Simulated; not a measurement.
# Ti2O4, ωPBEh: a self-consistent calculation at fixed positions

Program: an electronic-structure code (development build), plane waves with its own PAW datasets. The cell is strained, with displaced atoms. It was generated, and needn't be a real material.

## Input

Lengths are in Å, energies in eV and positions fractional. Keys for the starting density, mixing and convergence are left out.

```yaml
crystal:
  lattice:
    - [-2.0480029, 1.99099928, 4.71216319]
    - [1.88001603, -1.76784414, 4.5566935]
    - [2.04530174, 1.76514298, -4.6234643]
  atoms:
    - { symbol: Ti, position: [0.0133152, 0.01061888, 0.01764164], spin: 1.0 }
    - { symbol: Ti, position: [0.73646956, 0.24167565, 0.48540395], spin: 1.0 }
    - { symbol: O, position: [0.18164158, 0.21674181, 0.03418677] }
    - { symbol: O, position: [0.9254501, 0.43244106, 0.49514133] }
    - { symbol: O, position: [0.57856628, 0.05390778, 0.49274138] }
    - { symbol: O, position: [0.80153298, 0.83226388, 0.99229157] }
kpoints:
  mp_grid: { grid: [3, 3, 4], shift: [0, 0, 0] }
magnetization:
  spin_polarized: true
scf:
  occupations: { method: fermi_dirac }
hamiltonian:
  pseudopotentials: { kind: paw }
  xc: wpbeh
basis:
  ecutwfc: 420
```

## Result

The hybrid ran on the mesh above. Its free energy and density were then corrected to a 5×5×7 mesh, by adding the change that a PBE run showed between the two meshes.

- Free energy: -7274.4294 eV per cell, -1212.4049 eV per atom (its zero depends on the PAW datasets)
- Valence electrons: 48
- k-points at the start of the run: 19
- Spin: collinear, with every site's spin moment under 0.01 μB

Electrons near each atom are the smooth valence density's integral over a sphere (radii in Å: Ti 1.40, O 0.95). The spheres may overlap, only waves up to 11 Å⁻¹ are summed, and the values aren't ionic charges.

| Atom | Electrons |
|---|---|
| Ti 1 | 13.02 |
| Ti 2 | 13.07 |
| O 3 | 6.01 |
| O 4 | 5.89 |
| O 5 | 6.03 |
| O 6 | 5.90 |

Long-wave Fourier components of the smooth valence density, as its integral over the cell times exp(-iG·r), in electrons:

| h k l | d, Å | Re | Im |
|---|---|---|---|
| 1 1 -1 | 4.628 | 0.01 | -0.66 |
| 1 0 -1 | 3.659 | 12.7 | -12.0 |
| 0 1 0 | 3.568 | 12.0 | -12.7 |
| 1 0 0 | 3.537 | 11.0 | 12.1 |
| 0 1 -1 | 3.422 | 12.7 | 11.5 |
| 1 -1 0 | 2.712 | -0.13 | 1.91 |
| 0 0 1 | 2.712 | -0.11 | -2.34 |
| 2 1 -2 | 2.468 | -2.39 | -2.71 |
| 2 1 -1 | 2.441 | -0.59 | 0.77 |
| 2 0 -1 | 2.402 | 2.67 | -0.50 |
| 1 2 -1 | 2.385 | -1.65 | -0.86 |
| 1 1 0 | 2.350 | 1.04 | 0.35 |
| 1 2 -2 | 2.330 | -1.54 | 2.08 |
| 1 1 -2 | 2.329 | 2.71 | 0.10 |

This state isn't known to be the ground state. A hybrid can settle in a wrong state on a partly filled d or f shell, so these values are doubtful.
